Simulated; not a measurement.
# HfF6Rb2, r2SCAN: a self-consistent calculation at fixed positions

Program: an electronic-structure code (development build), plane waves with its own PAW datasets. The cell is strained, with displaced atoms. It was generated, and needn't be a real material.

## Input

Lengths are in Å, energies in eV and positions fractional. Keys for the starting density, mixing and convergence are left out.

```yaml
crystal:
  lattice:
    - [6.077825, 0.004613, 0.005221]
    - [-3.034918, 5.243009, -0.022877]
    - [0.004098, -0.01837, 4.800426]
  atoms:
    - { symbol: Hf, position: [0.01431, 0.993184, 0.058465] }
    - { symbol: F, position: [0.19293, 0.844643, 0.183466] }
    - { symbol: F, position: [0.181038, 0.363304, 0.192061] }
    - { symbol: F, position: [0.656635, 0.852524, 0.191402] }
    - { symbol: F, position: [0.828883, 0.171526, 0.802474] }
    - { symbol: F, position: [0.320438, 0.181091, 0.777136] }
    - { symbol: F, position: [0.854298, 0.69187, 0.738138] }
    - { symbol: Rb, position: [0.342266, 0.694582, 0.668104] }
    - { symbol: Rb, position: [0.692004, 0.346105, 0.255915] }
kpoints:
  mp_grid: { grid: [4, 4, 4], shift: [0.0, 0.0, 0.5] }
magnetization:
  spin_polarized: false
scf:
  occupations: { method: fermi_dirac, width: 0.0321 }
  lower_state_search: "off"
hamiltonian:
  pseudopotentials: { kind: paw }
  xc: r2scan
basis:
  ecutwfc: 500
```

## Result

- Free energy: -27161.8238 eV per cell, -3017.9804 eV per atom (its zero depends on the PAW datasets)
- Energy extrapolated to zero smearing: -27161.8238 eV per cell
- Valence electrons: 86
- k-points at the start of the run: 32
- Spin: not polarised

Electrons near each atom are the smooth valence density's integral over a sphere (radii in Å: Hf 1.40, F 0.96, Rb 1.40). The spheres may overlap, only waves up to 11 Å⁻¹ are summed, and the values aren't ionic charges.

| Atom | Electrons |
|---|---|
| Hf 1 | 24.36 |
| F 2 | 6.85 |
| F 3 | 6.74 |
| F 4 | 6.76 |
| F 5 | 6.72 |
| F 6 | 6.73 |
| F 7 | 6.71 |
| Rb 8 | 7.46 |
| Rb 9 | 7.47 |

Long-wave Fourier components of the smooth valence density, as its integral over the cell times exp(-iG·r), in electrons:

| h k l | d, Å | Re | Im |
|---|---|---|---|
| 1 0 0 | 5.262 | 21.5 | -2.82 |
| 1 -1 0 | 5.255 | 19.1 | -1.27 |
| 0 1 0 | 5.245 | 22.6 | 1.69 |
| 0 0 1 | 4.800 | 26.6 | -7.20 |
| 0 1 -1 | 3.555 | 19.9 | 2.69 |
| 1 -1 1 | 3.554 | 20.9 | -4.75 |
| 1 0 -1 | 3.551 | 22.0 | 3.06 |
| 1 0 1 | 3.542 | 17.7 | -6.33 |
| 1 -1 -1 | 3.535 | 16.4 | 2.80 |
| 0 1 1 | 3.528 | 22.9 | -7.47 |
| 2 -1 0 | 3.039 | 14.6 | -6.94 |
| 1 1 0 | 3.033 | 14.8 | -0.61 |
| 1 -2 0 | 3.029 | 14.1 | -1.66 |
| 2 0 0 | 2.631 | -4.96 | -0.80 |

This state isn't known to be the ground state.
